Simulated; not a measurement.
# MoHfSr2O6, a composed functional: a self-consistent calculation at fixed positions

Program: an electronic-structure code (development build), plane waves with its own PAW datasets. The cell is a known structure type with other elements put in, at an estimated volume. It was generated, and needn't be a real material.

## Input

Lengths are in Å, energies in eV and positions fractional. Keys for the starting density, mixing and convergence are left out.

```yaml
crystal:
  lattice:
    - [0.0, 4.003993, 4.003993]
    - [4.003993, 0.0, 4.003993]
    - [4.003993, 4.003993, 0.0]
  atoms:
    - { symbol: Mo, position: [0.0, 0.0, 0.0] }
    - { symbol: Hf, position: [0.5, 0.5, 0.5] }
    - { symbol: Sr, position: [0.25, 0.25, 0.25] }
    - { symbol: Sr, position: [0.75, 0.75, 0.75] }
    - { symbol: O, position: [0.75, 0.25, 0.25] }
    - { symbol: O, position: [0.25, 0.75, 0.25] }
    - { symbol: O, position: [0.25, 0.75, 0.75] }
    - { symbol: O, position: [0.75, 0.25, 0.75] }
    - { symbol: O, position: [0.25, 0.25, 0.75] }
    - { symbol: O, position: [0.75, 0.75, 0.25] }
kpoints:
  mp_grid: { grid: [4, 4, 4], shift: [0.0, 0.0, 0.0] }
magnetization:
  spin_polarized: false
scf:
  occupations: { method: fermi_dirac }
  lower_state_search: "off"
hamiltonian:
  pseudopotentials: { kind: paw }
  xc: { exchange: { b88: 0.76, pbe: 0.24 }, correlation: pbesol }
basis:
  ecutwfc: 420
```

## Result

- Free energy: -31291.8273 eV per cell, -3129.1827 eV per atom (its zero depends on the PAW datasets)
- Energy extrapolated to zero smearing: -31291.7620 eV per cell
- Valence electrons: 96
- k-points at the start of the run: 8
- Spin: not polarised

Electrons near each atom are the smooth valence density's integral over a sphere (radii in Å: Mo 1.40, Hf 1.40, Sr 1.40, O 0.95). The spheres may overlap, only waves up to 11 Å⁻¹ are summed, and the values aren't ionic charges.

| Atom | Electrons |
|---|---|
| Mo 1 | 13.31 |
| Hf 2 | 25.04 |
| Sr 3 | 8.02 |
| Sr 4 | 8.02 |
| O 5 | 5.78 |
| O 6 | 5.78 |
| O 7 | 5.78 |
| O 8 | 5.78 |
| O 9 | 5.78 |
| O 10 | 5.78 |

Long-wave Fourier components of the smooth valence density, as its integral over the cell times exp(-iG·r), in electrons:

| h k l | d, Å | Re | Im |
|---|---|---|---|
| 0 0 1 | 4.623 | -10.9 | 0.00 |
| 0 1 0 | 4.623 | -10.9 | 0.00 |
| 1 0 0 | 4.623 | -10.9 | 0.00 |
| 1 1 1 | 4.623 | -10.9 | 0.00 |
| 0 1 1 | 4.004 | 28.0 | 0.00 |
| 1 0 1 | 4.004 | 28.0 | 0.00 |
| 1 1 0 | 4.004 | 28.0 | 0.00 |
| 0 1 -1 | 2.831 | 23.8 | 0.00 |
| 1 0 -1 | 2.831 | 23.8 | 0.00 |
| 1 1 2 | 2.831 | 23.8 | 0.00 |
| 1 -1 0 | 2.831 | 23.8 | 0.00 |
| 1 2 1 | 2.831 | 23.8 | 0.00 |
| 2 1 1 | 2.831 | 23.8 | 0.00 |
| 0 1 2 | 2.414 | -8.89 | 0.00 |

This state isn't known to be the ground state.
